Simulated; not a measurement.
# PtRb2Br6, PBE: a self-consistent calculation at fixed positions

Program: an electronic-structure code (development build), plane waves with its own PAW datasets. The cell is a known structure type with other elements put in, then strained and with its atoms displaced. It was generated, and needn't be a real material.

## Input

Lengths are in Å, energies in eV and positions fractional. Keys for the starting density, mixing and convergence are left out.

```yaml
crystal:
  lattice:
    - [0.050237, 5.12326, 5.270804]
    - [5.162136, 0.076497, 5.244544]
    - [5.066724, 5.001587, 0.171909]
  atoms:
    - { symbol: Pt, position: [0.002076, 0.00266, 0.002064] }
    - { symbol: Rb, position: [0.25982, 0.250983, 0.241424] }
    - { symbol: Rb, position: [0.746533, 0.759308, 0.751887] }
    - { symbol: Br, position: [0.754177, 0.235748, 0.235576] }
    - { symbol: Br, position: [0.228343, 0.761423, 0.236295] }
    - { symbol: Br, position: [0.228691, 0.767405, 0.76884] }
    - { symbol: Br, position: [0.772278, 0.229825, 0.764443] }
    - { symbol: Br, position: [0.228171, 0.239407, 0.776503] }
    - { symbol: Br, position: [0.769923, 0.758292, 0.232718] }
kpoints:
  mp_grid: { grid: [3, 3, 3], shift: [0.0, 0.5, 0.0] }
magnetization:
  spin_polarized: false
scf:
  occupations: { method: methfessel_paxton, width: 0.0417 }
  lower_state_search: "off"
hamiltonian:
  pseudopotentials: { kind: paw }
  xc: pbe
basis:
  ecutwfc: 420
```

## Result

- Free energy: -35765.0695 eV per cell, -3973.8966 eV per atom (its zero depends on the PAW datasets)
- Energy extrapolated to zero smearing: -35765.0695 eV per cell
- Valence electrons: 78
- k-points at the start of the run: 14
- Spin: not polarised

Electrons near each atom are the smooth valence density's integral over a sphere (radii in Å: Pt 1.40, Rb 1.40, Br 1.40). The spheres may overlap, only waves up to 11 Å⁻¹ are summed, and the values aren't ionic charges.

| Atom | Electrons |
|---|---|
| Pt 1 | 17.42 |
| Rb 2 | 7.45 |
| Rb 3 | 7.45 |
| Br 4 | 6.20 |
| Br 5 | 6.26 |
| Br 6 | 6.19 |
| Br 7 | 6.23 |
| Br 8 | 6.17 |
| Br 9 | 6.13 |

Long-wave Fourier components of the smooth valence density, as its integral over the cell times exp(-iG·r), in electrons:

| h k l | d, Å | Re | Im |
|---|---|---|---|
| 1 1 1 | 5.994 | 18.7 | -0.56 |
| 1 0 0 | 5.919 | 18.8 | -0.12 |
| 0 1 0 | 5.877 | 18.7 | -0.23 |
| 0 0 1 | 5.733 | 19.5 | -0.26 |
| 1 1 0 | 5.167 | 12.1 | 0.83 |
| 0 1 1 | 5.088 | 12.0 | -0.01 |
| 1 0 1 | 5.021 | 12.0 | -0.18 |
| 1 2 1 | 3.678 | 15.1 | -1.12 |
| 2 1 1 | 3.673 | 15.3 | -0.69 |
| 1 -1 0 | 3.591 | 15.0 | -0.10 |
| 1 0 -1 | 3.574 | 15.1 | -1.17 |
| 1 1 2 | 3.557 | 15.0 | -1.39 |
| 0 1 -1 | 3.533 | 14.9 | -1.04 |
| 2 2 1 | 3.160 | 11.7 | -0.68 |

This state isn't known to be the ground state.
